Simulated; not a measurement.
# Cu2Ir4S8, PBE: a self-consistent calculation at fixed positions

Program: an electronic-structure code (development build), plane waves with its own PAW datasets. The cell is strained, with displaced atoms. It was generated, and needn't be a real material.

## Input

Lengths are in Å, energies in eV and positions fractional. Keys for the starting density, mixing and convergence are left out.

```yaml
crystal:
  lattice:
    - [-0.044197, 6.891639, 0.050633]
    - [6.898181, -0.044197, 0.017623]
    - [3.414122, 3.386746, -4.988408]
  atoms:
    - { symbol: Cu, position: [0.003898, 0.007986, 9.7e-05] }
    - { symbol: Cu, position: [0.761378, 0.255618, 0.492635] }
    - { symbol: Ir, position: [0.869117, 0.627224, 0.760412] }
    - { symbol: Ir, position: [0.377983, 0.629375, 0.246134] }
    - { symbol: Ir, position: [0.365408, 0.609514, 0.756783] }
    - { symbol: Ir, position: [0.381415, 0.133929, 0.236933] }
    - { symbol: S, position: [0.621615, 0.389328, 0.216269] }
    - { symbol: S, position: [0.139911, 0.398626, 0.730451] }
    - { symbol: S, position: [0.161242, 0.390791, 0.211646] }
    - { symbol: S, position: [0.144906, 0.871519, 0.72143] }
    - { symbol: S, position: [0.118649, 0.860702, 0.281461] }
    - { symbol: S, position: [0.615027, 0.369938, 0.777911] }
    - { symbol: S, position: [0.600005, 0.860887, 0.27572] }
    - { symbol: S, position: [0.611456, 0.847638, 0.781026] }
kpoints:
  mp_grid: { grid: [3, 3, 4], shift: [0.0, 0.0, 0.5] }
magnetization:
  spin_polarized: false
scf:
  occupations: { method: fermi_dirac }
  lower_state_search: "off"
hamiltonian:
  pseudopotentials: { kind: paw }
  xc: pbe
basis:
  ecutwfc: 420
```

## Result

- Free energy: -68213.0580 eV per cell, -4872.3613 eV per atom (its zero depends on the PAW datasets)
- Energy extrapolated to zero smearing: -68212.9341 eV per cell
- Valence electrons: 154
- k-points at the start of the run: 18
- Spin: not polarised

Electrons near each atom are the smooth valence density's integral over a sphere (radii in Å: Cu 1.40, Ir 1.40, S 1.32). The spheres may overlap, only waves up to 11 Å⁻¹ are summed, and the values aren't ionic charges.

| Atom | Electrons |
|---|---|
| Cu 1 | 18.79 |
| Cu 2 | 18.70 |
| Ir 3 | 16.27 |
| Ir 4 | 16.23 |
| Ir 5 | 16.33 |
| Ir 6 | 16.30 |
| S 7 | 5.67 |
| S 8 | 5.64 |
| S 9 | 5.67 |
| S 10 | 5.55 |
| S 11 | 5.56 |
| S 12 | 5.61 |
| S 13 | 5.55 |
| S 14 | 5.56 |

Long-wave Fourier components of the smooth valence density, as its integral over the cell times exp(-iG·r), in electrons:

| h k l | d, Å | Re | Im |
|---|---|---|---|
| 1 0 0 | 5.722 | -4.61 | -5.46 |
| 0 1 0 | 5.700 | -6.99 | 3.22 |
| 0 1 1 | 5.672 | -5.65 | -6.55 |
| 1 0 1 | 5.643 | -5.67 | 4.74 |
| 0 0 1 | 5.022 | 3.69 | -0.69 |
| 1 -1 0 | 4.907 | 1.47 | 1.06 |
| 1 1 1 | 4.844 | -2.16 | -0.31 |
| 1 -1 -1 | 3.522 | 31.5 | -1.61 |
| 1 1 0 | 3.511 | 31.1 | -0.33 |
| 1 -1 1 | 3.498 | 31.4 | 0.34 |
| 1 1 2 | 3.462 | 31.1 | -3.13 |
| 0 2 1 | 3.449 | 30.7 | -0.64 |
| 2 0 1 | 3.445 | 30.9 | -4.26 |
| 1 0 -1 | 3.029 | 24.4 | -29.0 |

This state isn't known to be the ground state.
